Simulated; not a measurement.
# N6Ti2Co2, r2SCAN: a self-consistent calculation at fixed positions

Program: an electronic-structure code (development build), plane waves with its own PAW datasets. The cell is a known structure type with other elements put in, at an estimated volume. It was generated, and needn't be a real material.

## Input

Lengths are in Å, energies in eV and positions fractional. Keys for the starting density, mixing and convergence are left out.

```yaml
crystal:
  lattice:
    - [2.388583, -4.58843, 0.0]
    - [0.0, 2.915923, -4.272755]
    - [5.60144, 0.0, 0.0]
  atoms:
    - { symbol: "N", position: [0.823, 0.779, 0.735] }
    - { symbol: "N", position: [0.486, 0.044, 0.735] }
    - { symbol: "N", position: [0.221, 0.442, 0.735] }
    - { symbol: "N", position: [0.177, 0.221, 0.265] }
    - { symbol: "N", position: [0.514, 0.956, 0.265] }
    - { symbol: "N", position: [0.779, 0.558, 0.265] }
    - { symbol: Ti, position: [0.707, 0.8535, 0.4395] }
    - { symbol: Ti, position: [0.293, 0.1465, 0.5605] }
    - { symbol: Co, position: [0.2902, 0.6451, 0.0647] }
    - { symbol: Co, position: [0.7098, 0.3549, 0.9353] }
kpoints:
  mp_grid: { grid: [5, 4, 4], shift: [0.5, 0.5, 0.5] }
magnetization:
  spin_polarized: false
scf:
  occupations: { method: gaussian, width: 0.2841 }
  lower_state_search: "off"
hamiltonian:
  pseudopotentials: { kind: paw }
  xc: r2scan
basis:
  ecutwfc: 500
```

## Result

- Free energy: -17578.3418 eV per cell, -1757.8342 eV per atom (its zero depends on the PAW datasets)
- Energy extrapolated to zero smearing: -17578.1759 eV per cell
- Valence electrons: 88
- k-points at the start of the run: 40
- Spin: not polarised

Electrons near each atom are the smooth valence density's integral over a sphere (radii in Å: N 1.02, Ti 1.40, Co 1.39). The spheres may overlap, only waves up to 11 Å⁻¹ are summed, and the values aren't ionic charges.

| Atom | Electrons |
|---|---|
| N 1 | 4.77 |
| N 2 | 4.77 |
| N 3 | 4.77 |
| N 4 | 4.77 |
| N 5 | 4.77 |
| N 6 | 4.77 |
| Ti 7 | 11.99 |
| Ti 8 | 11.99 |
| Co 9 | 16.47 |
| Co 10 | 16.47 |

Long-wave Fourier components of the smooth valence density, as its integral over the cell times exp(-iG·r), in electrons:

| h k l | d, Å | Re | Im |
|---|---|---|---|
| 0 0 1 | 4.739 | 7.08 | 0.00 |
| 0 1 0 | 4.273 | -4.88 | 0.00 |
| 1 0 1 | 4.273 | -4.88 | 0.00 |
| 1 -1 0 | 4.273 | -4.88 | 0.00 |
| 0 1 1 | 3.790 | -14.2 | 0.00 |
| 1 0 0 | 3.790 | -14.2 | 0.00 |
| 1 -1 1 | 3.790 | -14.2 | 0.00 |
| 0 1 -1 | 2.784 | -30.5 | 0.00 |
| 1 0 2 | 2.784 | -30.5 | 0.00 |
| 1 -1 -1 | 2.784 | -30.5 | 0.00 |
| 1 1 1 | 2.587 | 27.3 | 0.00 |
| 1 -2 0 | 2.587 | 27.3 | 0.00 |
| 2 -1 1 | 2.587 | 27.3 | 0.00 |
| 0 1 2 | 2.401 | 1.30 | 0.00 |

This state isn't known to be the ground state.
